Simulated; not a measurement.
# Pd3YbB, PBE: a self-consistent calculation at fixed positions

Program: an electronic-structure code (development build), plane waves with its own PAW datasets. The cell is strained, with displaced atoms. It was generated, and needn't be a real material.

## Input

Lengths are in Å, energies in eV and positions fractional. Keys for the starting density, mixing and convergence are left out.

```yaml
crystal:
  lattice:
    - [3.962307, -0.056558, 0.126945]
    - [-0.056558, 4.153477, 0.025351]
    - [0.126945, 0.025351, 4.17402]
  atoms:
    - { symbol: Pd, position: [0.943565, 0.522324, 0.436737] }
    - { symbol: Pd, position: [0.525762, 0.989031, 0.561825] }
    - { symbol: Pd, position: [0.549574, 0.510536, 0.980583] }
    - { symbol: Yb, position: [0.046547, 0.972637, 0.984936] }
    - { symbol: B, position: [0.505585, 0.511471, 0.497202] }
kpoints:
  mp_grid: { grid: [5, 4, 4], shift: [0.5, 0.0, 0.0] }
magnetization:
  spin_polarized: false
scf:
  occupations: { method: fermi_dirac }
  lower_state_search: "off"
hamiltonian:
  pseudopotentials: { kind: paw }
  xc: pbe
basis:
  ecutwfc: 420
```

## Result

- Free energy: -34869.5402 eV per cell, -6973.9080 eV per atom (its zero depends on the PAW datasets)
- Energy extrapolated to zero smearing: -34869.4449 eV per cell
- Valence electrons: 81
- k-points at the start of the run: 42
- Spin: not polarised

Electrons near each atom are the smooth valence density's integral over a sphere (radii in Å: Pd 1.40, Yb 1.40, B 1.15). The spheres may overlap, only waves up to 11 Å⁻¹ are summed, and the values aren't ionic charges.

| Atom | Electrons |
|---|---|
| Pd 1 | 18.02 |
| Pd 2 | 17.81 |
| Pd 3 | 17.81 |
| Yb 4 | 22.38 |
| B 5 | 3.93 |

Long-wave Fourier components of the smooth valence density, as its integral over the cell times exp(-iG·r), in electrons:

| h k l | d, Å | Re | Im |
|---|---|---|---|
| 0 0 1 | 4.168 | 5.08 | 3.42 |
| 0 1 0 | 4.152 | 2.96 | 7.36 |
| 1 0 0 | 3.955 | 2.28 | 5.96 |
| 1 0 1 | 2.963 | 7.47 | -15.0 |
| 0 1 1 | 2.961 | 5.75 | 10.1 |
| 0 1 -1 | 2.922 | 5.79 | -7.62 |
| 1 -1 0 | 2.905 | 5.70 | -12.7 |
| 1 1 0 | 2.824 | 5.38 | -7.49 |
| 1 0 -1 | 2.783 | 5.52 | 1.51 |
| 1 -1 1 | 2.425 | 35.4 | -4.44 |
| 1 1 1 | 2.399 | 38.2 | -1.54 |
| 1 -1 -1 | 2.344 | 37.5 | -8.22 |
| 1 1 -1 | 2.281 | 37.3 | -5.96 |
| 0 0 2 | 2.084 | 31.4 | 4.36 |

This state isn't known to be the ground state.
